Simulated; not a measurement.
# I2Zn2O8H2, PBE: a self-consistent calculation at fixed positions

Program: an electronic-structure code (development build), plane waves with its own PAW datasets. The cell is strained, with displaced atoms. It was generated, and needn't be a real material.

## Input

Lengths are in Å, energies in eV and positions fractional. Keys for the starting density, mixing and convergence are left out.

```yaml
crystal:
  lattice:
    - [4.63083, -0.00376, -0.013431]
    - [2.319933, -5.587044, -0.106954]
    - [0.020261, -0.112926, -6.368069]
  atoms:
    - { symbol: I, position: [0.779903, 0.363709, 0.652821] }
    - { symbol: I, position: [0.168332, 0.611299, 0.142094] }
    - { symbol: Zn, position: [0.446392, 0.011904, 0.891426] }
    - { symbol: Zn, position: [0.49331, 0.980933, 0.391937] }
    - { symbol: O, position: [0.678624, 0.132241, 0.659808] }
    - { symbol: O, position: [0.807053, 0.876695, 0.151942] }
    - { symbol: O, position: [0.069461, 0.300679, 0.413566] }
    - { symbol: O, position: [0.338746, 0.678012, 0.933463] }
    - { symbol: O, position: [0.593583, 0.317762, 0.417125] }
    - { symbol: O, position: [0.931822, 0.685617, 0.933745] }
    - { symbol: O, position: [0.193421, 0.179171, 0.157707] }
    - { symbol: O, position: [0.393436, 0.815032, 0.651677] }
    - { symbol: H, position: [0.051335, 0.310567, 0.166185] }
    - { symbol: H, position: [0.410928, 0.665433, 0.652957] }
kpoints:
  mp_grid: { grid: [4, 3, 3], shift: [0.5, 0.0, 0.5] }
magnetization:
  spin_polarized: false
scf:
  occupations: { method: fermi_dirac }
  lower_state_search: "off"
hamiltonian:
  pseudopotentials: { kind: paw }
  xc: pbe
basis:
  ecutwfc: 420
```

## Result

- Free energy: -26205.1990 eV per cell, -1871.7999 eV per atom (its zero depends on the PAW datasets)
- Energy extrapolated to zero smearing: -26205.0911 eV per cell
- Valence electrons: 108
- k-points at the start of the run: 18
- Spin: not polarised

Electrons near each atom are the smooth valence density's integral over a sphere (radii in Å: I 1.40, Zn 1.40, O 0.95, H 0.66). The spheres may overlap, only waves up to 11 Å⁻¹ are summed, and the values aren't ionic charges.

| Atom | Electrons |
|---|---|
| I 1 | 16.53 |
| I 2 | 17.12 |
| Zn 3 | 11.27 |
| Zn 4 | 11.42 |
| O 5 | 6.00 |
| O 6 | 5.79 |
| O 7 | 5.67 |
| O 8 | 5.96 |
| O 9 | 5.76 |
| O 10 | 5.95 |
| O 11 | 5.99 |
| O 12 | 5.94 |
| H 13 | 1.59 |
| H 14 | 1.38 |

Long-wave Fourier components of the smooth valence density, as its integral over the cell times exp(-iG·r), in electrons:

| h k l | d, Å | Re | Im |
|---|---|---|---|
| 0 0 1 | 6.365 | 1.28 | -0.50 |
| 0 1 0 | 5.582 | 3.97 | -1.55 |
| 1 1 0 | 4.280 | -9.01 | 0.17 |
| 1 0 0 | 4.275 | -10.7 | -2.90 |
| 0 1 1 | 4.273 | 1.98 | 24.8 |
| 0 1 -1 | 4.125 | -5.01 | 23.2 |
| 1 1 1 | 3.584 | 8.07 | 27.7 |
| 1 0 -1 | 3.562 | 25.1 | -6.88 |
| 1 0 1 | 3.536 | -5.05 | -27.6 |
| 1 1 -1 | 3.520 | -22.6 | 3.28 |
| 0 0 2 | 3.183 | 1.09 | -6.21 |
| 1 2 0 | 2.903 | -37.4 | -5.08 |
| 1 -1 0 | 2.899 | -35.1 | 1.14 |
| 0 1 2 | 2.808 | -0.06 | 18.0 |

This state isn't known to be the ground state.
